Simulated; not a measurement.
# Ni6Zr2, r2SCAN: a self-consistent calculation at fixed positions

Program: an electronic-structure code (development build), plane waves with its own PAW datasets. The cell is strained, with displaced atoms. It was generated, and needn't be a real material.

## Input

Lengths are in Å, energies in eV and positions fractional. Keys for the starting density, mixing and convergence are left out.

```yaml
crystal:
  lattice:
    - [5.419292, -0.054241, -0.013177]
    - [-2.756621, 4.61182, -0.029377]
    - [-0.010688, -0.033687, 4.361619]
  atoms:
    - { symbol: Ni, position: [0.843754, 0.647791, 0.235278] }
    - { symbol: Ni, position: [0.12175, 0.823466, 0.753006] }
    - { symbol: Ni, position: [0.29977, 0.159361, 0.254944] }
    - { symbol: Ni, position: [0.166954, 0.300763, 0.745339] }
    - { symbol: Ni, position: [0.851626, 0.145646, 0.248139] }
    - { symbol: Ni, position: [0.711455, 0.846399, 0.722294] }
    - { symbol: Zr, position: [0.339559, 0.682434, 0.265306] }
    - { symbol: Zr, position: [0.657391, 0.296194, 0.74507] }
kpoints:
  mp_grid: { grid: [4, 4, 4], shift: [0.5, 0.0, 0.0] }
magnetization:
  spin_polarized: false
scf:
  occupations: { method: fermi_dirac }
  lower_state_search: "off"
hamiltonian:
  pseudopotentials: { kind: paw }
  xc: r2scan
basis:
  ecutwfc: 500
```

## Result

- Free energy: -43464.8137 eV per cell, -5433.1017 eV per atom (its zero depends on the PAW datasets)
- Energy extrapolated to zero smearing: -43464.7752 eV per cell
- Valence electrons: 132
- k-points at the start of the run: 32
- Spin: not polarised

Electrons near each atom are the smooth valence density's integral over a sphere (radii in Å: Ni 1.38, Zr 1.40). The spheres may overlap, only waves up to 11 Å⁻¹ are summed, and the values aren't ionic charges.

| Atom | Electrons |
|---|---|
| Ni 1 | 17.82 |
| Ni 2 | 17.90 |
| Ni 3 | 17.85 |
| Ni 4 | 17.87 |
| Ni 5 | 17.87 |
| Ni 6 | 17.87 |
| Zr 7 | 10.10 |
| Zr 8 | 10.13 |

Long-wave Fourier components of the smooth valence density, as its integral over the cell times exp(-iG·r), in electrons:

| h k l | d, Å | Re | Im |
|---|---|---|---|
| 1 -1 0 | 4.707 | 17.1 | -2.80 |
| 1 0 0 | 4.624 | 19.6 | 1.42 |
| 0 1 0 | 4.584 | 13.8 | -1.46 |
| 0 0 1 | 4.361 | -2.80 | -0.14 |
| 1 -1 1 | 3.205 | -9.31 | 0.50 |
| 1 -1 -1 | 3.193 | 6.53 | -7.48 |
| 1 0 -1 | 3.192 | -5.49 | -2.07 |
| 0 1 -1 | 3.184 | 8.88 | -3.22 |
| 1 0 1 | 3.153 | 9.46 | 1.64 |
| 0 1 1 | 3.135 | -12.4 | 2.27 |
| 2 -1 0 | 2.709 | -11.5 | -6.82 |
| 1 -2 0 | 2.685 | -13.5 | 10.6 |
| 1 1 0 | 2.639 | -15.0 | 3.35 |
| 2 -2 0 | 2.353 | -36.5 | 5.28 |

This state isn't known to be the ground state.
